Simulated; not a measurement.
# BaMoP2O8, RPBE: a self-consistent calculation at fixed positions

Program: an electronic-structure code (development build), plane waves with its own PAW datasets. The cell is strained, with displaced atoms. It was generated, and needn't be a real material.

## Input

Lengths are in Å, energies in eV and positions fractional. Keys for the starting density, mixing and convergence are left out.

```yaml
crystal:
  lattice:
    - [4.115444, 2.641197, 0.004266]
    - [4.111298, -2.634745, 0.001266]
    - [0.647041, -0.003918, -7.80443]
  atoms:
    - { symbol: Ba, position: [0.97405, 0.002928, 0.006067] }
    - { symbol: Mo, position: [0.98673, 0.998347, 0.499985] }
    - { symbol: P, position: [0.640571, 0.619434, 0.694727] }
    - { symbol: P, position: [0.380962, 0.364822, 0.278139] }
    - { symbol: O, position: [0.267547, 0.790186, 0.697942] }
    - { symbol: O, position: [0.238982, 0.709598, 0.314812] }
    - { symbol: O, position: [0.717049, 0.243693, 0.326223] }
    - { symbol: O, position: [0.779867, 0.278236, 0.682683] }
    - { symbol: O, position: [0.744648, 0.766689, 0.571271] }
    - { symbol: O, position: [0.252597, 0.253029, 0.438111] }
    - { symbol: O, position: [0.68911, 0.688395, 0.901077] }
    - { symbol: O, position: [0.29064, 0.318092, 0.110001] }
kpoints:
  mp_grid: { grid: [4, 4, 3], shift: [0.5, 0.0, 0.5] }
magnetization:
  spin_polarized: false
scf:
  occupations: { method: fermi_dirac }
  lower_state_search: "off"
hamiltonian:
  pseudopotentials: { kind: paw }
  xc: rpbe
basis:
  ecutwfc: 420
```

## Result

- Free energy: -16998.8342 eV per cell, -1416.5695 eV per atom (its zero depends on the PAW datasets)
- Energy extrapolated to zero smearing: -16998.6926 eV per cell
- Valence electrons: 82
- k-points at the start of the run: 24
- Spin: not polarised

Electrons near each atom are the smooth valence density's integral over a sphere (radii in Å: Ba 1.40, Mo 1.40, P 1.39, O 0.95). The spheres may overlap, only waves up to 11 Å⁻¹ are summed, and the values aren't ionic charges.

| Atom | Electrons |
|---|---|
| Ba 1 | 7.34 |
| Mo 2 | 13.04 |
| P 3 | 9.59 |
| P 4 | 9.90 |
| O 5 | 5.82 |
| O 6 | 5.91 |
| O 7 | 5.96 |
| O 8 | 5.98 |
| O 9 | 6.16 |
| O 10 | 5.92 |
| O 11 | 5.70 |
| O 12 | 5.92 |

Long-wave Fourier components of the smooth valence density, as its integral over the cell times exp(-iG·r), in electrons:

| h k l | d, Å | Re | Im |
|---|---|---|---|
| 0 0 1 | 7.805 | -16.9 | -0.16 |
| 1 0 0 | 4.440 | 8.05 | 1.54 |
| 0 1 0 | 4.433 | 7.48 | -0.34 |
| 1 1 0 | 4.099 | 16.0 | 1.08 |
| 1 0 1 | 3.933 | -19.3 | -0.06 |
| 0 1 1 | 3.932 | -20.1 | 2.52 |
| 0 0 2 | 3.902 | 5.96 | -0.58 |
| 1 0 -1 | 3.789 | 7.55 | -1.40 |
| 0 1 -1 | 3.782 | 6.42 | -0.66 |
| 1 1 1 | 3.758 | 5.66 | -0.75 |
| 1 1 -1 | 3.513 | -21.9 | -0.48 |
| 0 1 2 | 2.997 | 11.8 | -1.37 |
| 1 0 2 | 2.996 | 11.6 | 1.31 |
| 1 1 2 | 2.950 | -7.88 | 2.92 |

This state isn't known to be the ground state.
